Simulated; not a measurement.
# SmRhGa3, r2SCAN: a self-consistent calculation at fixed positions

Program: an electronic-structure code (development build), plane waves with its own PAW datasets. The cell is a known structure type with other elements put in, then strained and with its atoms displaced. It was generated, and needn't be a real material.

## Input

Lengths are in Å, energies in eV and positions fractional. Keys for the starting density, mixing and convergence are left out.

```yaml
crystal:
  lattice:
    - [-0.003404, 4.108745, -0.029771]
    - [4.239315, -0.003404, -0.105934]
    - [2.252885, 2.09059, -5.261838]
  atoms:
    - { symbol: Sm, position: [0.162159, 0.160756, 0.678331] }
    - { symbol: Rh, position: [0.487428, 0.508716, 0.975342] }
    - { symbol: Ga, position: [0.857649, 0.407058, 0.213814] }
    - { symbol: Ga, position: [0.422251, 0.919903, 0.191745] }
    - { symbol: Ga, position: [0.73746, 0.722501, 0.520389] }
kpoints:
  mp_grid: { grid: [5, 5, 4], shift: [0.5, 0.5, 0.5] }
magnetization:
  spin_polarized: false
scf:
  occupations: { method: fermi_dirac }
  lower_state_search: standard
hamiltonian:
  pseudopotentials: { kind: paw }
  xc: r2scan
basis:
  ecutwfc: 500
```

## Result

- Free energy: -26042.4287 eV per cell, -5208.4857 eV per atom (its zero depends on the PAW datasets)
- Energy extrapolated to zero smearing: -26042.3359 eV per cell
- Valence electrons: 72
- k-points at the start of the run: 50
- Spin: not polarised

Electrons near each atom are the smooth valence density's integral over a sphere (radii in Å: Sm 1.40, Rh 1.40, Ga 1.40). The spheres may overlap, only waves up to 11 Å⁻¹ are summed, and the values aren't ionic charges.

| Atom | Electrons |
|---|---|
| Sm 1 | 13.70 |
| Rh 2 | 16.62 |
| Ga 3 | 12.38 |
| Ga 4 | 12.39 |
| Ga 5 | 12.42 |

Long-wave Fourier components of the smooth valence density, as its integral over the cell times exp(-iG·r), in electrons:

| h k l | d, Å | Re | Im |
|---|---|---|---|
| 0 0 1 | 5.189 | 4.19 | -6.52 |
| 0 1 1 | 3.993 | -6.36 | -2.03 |
| 0 1 0 | 3.853 | -8.53 | 1.08 |
| 1 0 1 | 3.839 | -5.77 | -1.99 |
| 1 0 0 | 3.801 | -10.6 | 3.36 |
| 1 -1 0 | 2.952 | 10.3 | -2.16 |
| 1 1 1 | 2.946 | 10.0 | 3.63 |
| 0 1 2 | 2.748 | -15.2 | 6.28 |
| 1 0 2 | 2.665 | -14.0 | 5.33 |
| 1 0 -1 | 2.627 | -19.4 | -10.1 |
| 0 1 -1 | 2.615 | -12.4 | -6.48 |
| 1 1 2 | 2.614 | -6.97 | 26.0 |
| 0 0 2 | 2.594 | -1.27 | -14.3 |
| 1 -1 -1 | 2.594 | -4.70 | -23.2 |

This state isn't known to be the ground state.
